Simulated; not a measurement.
# Na2Yb2Se4Ga2Sb2Ta2, LDA: a self-consistent calculation at fixed positions

Program: an electronic-structure code (development build), plane waves with its own PAW datasets. The cell is a stack of two films. It was generated, and needn't be a real material.

## Input

Lengths are in Å, energies in eV and positions fractional. Keys for the starting density, mixing and convergence are left out.

```yaml
crystal:
  lattice:
    - [3.836567, -0.039776, 0.082016]
    - [-0.085473, 8.443538, -0.015754]
    - [0.217911, -0.019479, 10.510858]
  atoms:
    - { symbol: Na, position: [0.050654, 0.884416, 0.131365] }
    - { symbol: Na, position: [0.590802, 0.10848, 0.461993] }
    - { symbol: Yb, position: [0.090382, 0.365317, 0.166945] }
    - { symbol: Yb, position: [0.503553, 0.589965, 0.470121] }
    - { symbol: Se, position: [0.472069, 0.104411, 0.117422] }
    - { symbol: Se, position: [0.036408, 0.338774, 0.456463] }
    - { symbol: Se, position: [0.443236, 0.603891, 0.174423] }
    - { symbol: Se, position: [0.105729, 0.850112, 0.443355] }
    - { symbol: Ga, position: [0.854027, 0.918363, 0.733588] }
    - { symbol: Ga, position: [0.266105, 0.920417, 0.901215] }
    - { symbol: Sb, position: [0.726584, 0.564458, 0.859778] }
    - { symbol: Sb, position: [0.339949, 0.335146, 0.717146] }
    - { symbol: Ta, position: [0.772036, 0.184534, 0.892531] }
    - { symbol: Ta, position: [0.271638, 0.693814, 0.713246] }
kpoints:
  mp_grid: { grid: [5, 2, 2], shift: [0.5, 0.5, 0.0] }
magnetization:
  spin_polarized: false
scf:
  occupations: { method: methfessel_paxton, width: 0.0154 }
  lower_state_search: "off"
hamiltonian:
  pseudopotentials: { kind: paw }
  xc: lda
basis:
  ecutwfc: 420
```

## Result

- Free energy: -91042.9235 eV per cell, -6503.0660 eV per atom (its zero depends on the PAW datasets)
- Energy extrapolated to zero smearing: -91042.9233 eV per cell
- Valence electrons: 212
- k-points at the start of the run: 10
- Spin: not polarised

Electrons near each atom are the smooth valence density's integral over a sphere (radii in Å: Na 1.40, Yb 1.40, Se 1.40, Ga 1.40, Sb 1.40, Ta 1.40). The spheres may overlap, only waves up to 11 Å⁻¹ are summed, and the values aren't ionic charges.

| Atom | Electrons |
|---|---|
| Na 1 | 8.46 |
| Na 2 | 8.36 |
| Yb 3 | 22.20 |
| Yb 4 | 22.13 |
| Se 5 | 15.13 |
| Se 6 | 15.09 |
| Se 7 | 15.13 |
| Se 8 | 14.98 |
| Ga 9 | 12.17 |
| Ga 10 | 12.09 |
| Sb 11 | 13.24 |
| Sb 12 | 13.12 |
| Ta 13 | 10.95 |
| Ta 14 | 11.29 |

Long-wave Fourier components of the smooth valence density, as its integral over the cell times exp(-iG·r), in electrons:

| h k l | d, Å | Re | Im |
|---|---|---|---|
| 0 0 1 | 10.504 | -2.86 | -2.26 |
| 0 1 0 | 8.442 | -17.9 | 0.67 |
| 0 1 -1 | 6.590 | 29.1 | -24.2 |
| 0 1 1 | 6.570 | 4.57 | -1.99 |
| 0 0 2 | 5.252 | 2.92 | -2.40 |
| 0 1 -2 | 4.465 | 19.9 | -5.41 |
| 0 1 2 | 4.453 | -4.21 | 6.54 |
| 0 2 0 | 4.221 | 6.00 | 8.04 |
| 0 2 -1 | 3.921 | 12.8 | 0.03 |
| 0 2 1 | 3.913 | 6.91 | -6.80 |
| 1 0 0 | 3.833 | -6.17 | -25.7 |
| 1 0 1 | 3.651 | -15.4 | -0.28 |
| 1 0 -1 | 3.553 | 17.5 | 5.74 |
| 1 -1 0 | 3.518 | 8.38 | 15.4 |

This state isn't known to be the ground state.
